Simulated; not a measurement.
# O4Be4La2, PBE: a self-consistent calculation at fixed positions

Program: an electronic-structure code (development build), plane waves with its own PAW datasets. The cell is a known structure type with other elements put in, at an estimated volume. It was generated, and needn't be a real material.

## Input

Lengths are in Å, energies in eV and positions fractional. Keys for the starting density, mixing and convergence are left out.

```yaml
crystal:
  lattice:
    - [-2.894095, 2.894095, 3.580061]
    - [2.894095, -2.894095, 3.580061]
    - [2.894095, 2.894095, -3.580061]
  atoms:
    - { symbol: O, position: [0.3312, 0.8312, 0.1624] }
    - { symbol: O, position: [0.8312, 0.6688, 0.5] }
    - { symbol: O, position: [0.6688, 0.1688, 0.8376] }
    - { symbol: O, position: [0.1688, 0.3312, 0.5] }
    - { symbol: Be, position: [0.8794, 0.3794, 0.2588] }
    - { symbol: Be, position: [0.3794, 0.1206, 0.5] }
    - { symbol: Be, position: [0.1206, 0.6206, 0.7412] }
    - { symbol: Be, position: [0.6206, 0.8794, 0.5] }
    - { symbol: La, position: [0.25, 0.25, 0.0] }
    - { symbol: La, position: [0.75, 0.75, 0.0] }
kpoints:
  mp_grid: { grid: [4, 4, 5], shift: [0.5, 0.5, 0.5] }
magnetization:
  spin_polarized: false
scf:
  occupations: { method: cold, width: 0.0388 }
  lower_state_search: "off"
hamiltonian:
  pseudopotentials: { kind: paw }
  xc: pbe
basis:
  ecutwfc: 420
```

## Result

- Free energy: -15143.7466 eV per cell, -1514.3747 eV per atom (its zero depends on the PAW datasets)
- Energy extrapolated to zero smearing: -15143.7467 eV per cell
- Valence electrons: 54
- k-points at the start of the run: 26
- Spin: not polarised

Electrons near each atom are the smooth valence density's integral over a sphere (radii in Å: O 0.95, Be 1.31, La 1.40). The spheres may overlap, only waves up to 11 Å⁻¹ are summed, and the values aren't ionic charges.

| Atom | Electrons |
|---|---|
| O 1 | 5.75 |
| O 2 | 5.74 |
| O 3 | 5.75 |
| O 4 | 5.74 |
| Be 5 | 3.29 |
| Be 6 | 3.29 |
| Be 7 | 3.29 |
| Be 8 | 3.29 |
| La 9 | 8.42 |
| La 10 | 8.42 |

Long-wave Fourier components of the smooth valence density, as its integral over the cell times exp(-iG·r), in electrons:

| h k l | d, Å | Re | Im |
|---|---|---|---|
| 0 0 1 | 4.093 | 5.28 | 0.00 |
| 1 -1 0 | 4.093 | 5.25 | 0.00 |
| 1 1 -1 | 3.580 | 11.6 | 0.00 |
| 1 -1 1 | 2.894 | -1.22 | 0.00 |
| 1 -1 -1 | 2.894 | -1.22 | 0.00 |
| 0 2 -1 | 2.695 | -11.1 | 0.00 |
| 1 1 0 | 2.695 | -11.1 | 0.00 |
| 1 1 -2 | 2.695 | -11.1 | 0.00 |
| 2 0 -1 | 2.695 | -11.1 | 0.00 |
| 0 1 1 | 2.434 | 10.6 | 0.00 |
| 0 1 -2 | 2.434 | -10.6 | 0.00 |
| 1 0 1 | 2.434 | -10.6 | 0.00 |
| 1 0 -2 | 2.434 | 10.6 | 0.00 |
| 1 -2 0 | 2.434 | -10.6 | 0.00 |

This state isn't known to be the ground state.
